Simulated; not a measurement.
# H4Dy2Fe2, PBE +U: a self-consistent calculation at fixed positions

Program: an electronic-structure code (development build), plane waves with its own PAW datasets. The cell is a known structure type with other elements put in, at an estimated volume. It was generated, and needn't be a real material.

## Input

Lengths are in Å, energies in eV and positions fractional. Keys for the starting density, mixing and convergence are left out.

```yaml
crystal:
  lattice:
    - [5.12959914, 0.0, 0.0]
    - [-0.62811424, 5.07892422, 0.0]
    - [0.0, 0.0, 3.08887337]
  atoms:
    - { symbol: H, position: [0.0, 0.0, 0.0] }
    - { symbol: Dy, position: [0.274, 0.231, 0.5] }
    - { symbol: Dy, position: [0.726, 0.769, 0.5] }
    - { symbol: H, position: [0.5, 0.0, 0.0] }
    - { symbol: H, position: [0.0, 0.5, 0.5] }
    - { symbol: H, position: [0.5, 0.5, 0.0] }
    - { symbol: Fe, position: [0.2, 0.736, 0.0] }
    - { symbol: Fe, position: [0.8, 0.264, 0.0] }
kpoints:
  mp_grid: { grid: [4, 4, 6], shift: [0.5, 0.5, 0.5] }
magnetization:
  spin_polarized: true
scf:
  occupations: { method: fermi_dirac }
hamiltonian:
  pseudopotentials: { kind: paw }
  xc: pbe
  hubbard:
    projectors: all-electron-ortho-atomic
    sites:
      - { species: Dy, l: f, u_eff: 4.6 }
      - { species: Fe, l: d, u_eff: 4.95 }
basis:
  ecutwfc: 420
```

## Result

- Free energy: -30230.1087 eV per cell, -3778.7636 eV per atom (its zero depends on the PAW datasets)
- Energy extrapolated to zero smearing: -30230.0816 eV per cell
- Valence electrons: 76
- k-points at the start of the run: 24
- Spin: collinear
- Total spin moment of the cell: about -5.6 μB

Electrons near each atom are the smooth valence density's integral over a sphere (radii in Å: H 0.66, Dy 1.40, Fe 1.40). The spheres may overlap, only waves up to 11 Å⁻¹ are summed, and the values aren't ionic charges. The spin moments are the program's own, from other spheres that don't overlap.

| Atom | Electrons | Spin moment, μB |
|---|---|---|
| H 1 | 0.73 | 0.00 |
| Dy 2 | 18.03 | -4.96 |
| Dy 3 | 18.03 | -4.96 |
| H 4 | 0.69 | 0.01 |
| H 5 | 0.67 | -0.03 |
| H 6 | 0.68 | 0.01 |
| Fe 7 | 15.66 | 2.31 |
| Fe 8 | 15.66 | 2.31 |

Long-wave Fourier components of the smooth valence density, as its integral over the cell times exp(-iG·r), in electrons:

| h k l | d, Å | Re | Im |
|---|---|---|---|
| 1 0 0 | 5.091 | 3.79 | 0.00 |
| 0 1 0 | 5.079 | 1.46 | 0.00 |
| 1 -1 0 | 3.839 | 3.06 | 0.00 |
| 1 1 0 | 3.393 | -4.67 | 0.00 |
| 0 0 1 | 3.089 | -0.90 | 0.00 |
| 1 0 1 | 2.641 | 8.74 | 0.00 |
| 1 0 -1 | 2.641 | 8.74 | 0.00 |
| 0 1 1 | 2.639 | -3.36 | 0.00 |
| 0 1 -1 | 2.639 | -3.36 | 0.00 |
| 2 0 0 | 2.545 | -35.2 | 0.00 |
| 0 2 0 | 2.539 | -39.2 | 0.00 |
| 1 -1 1 | 2.406 | -38.1 | 0.00 |
| 1 -1 -1 | 2.406 | -38.1 | 0.00 |
| 2 -1 0 | 2.397 | -18.5 | 0.00 |

This state isn't known to be the ground state. An open f shell has many self-consistent states, and a run often ends in a higher one.
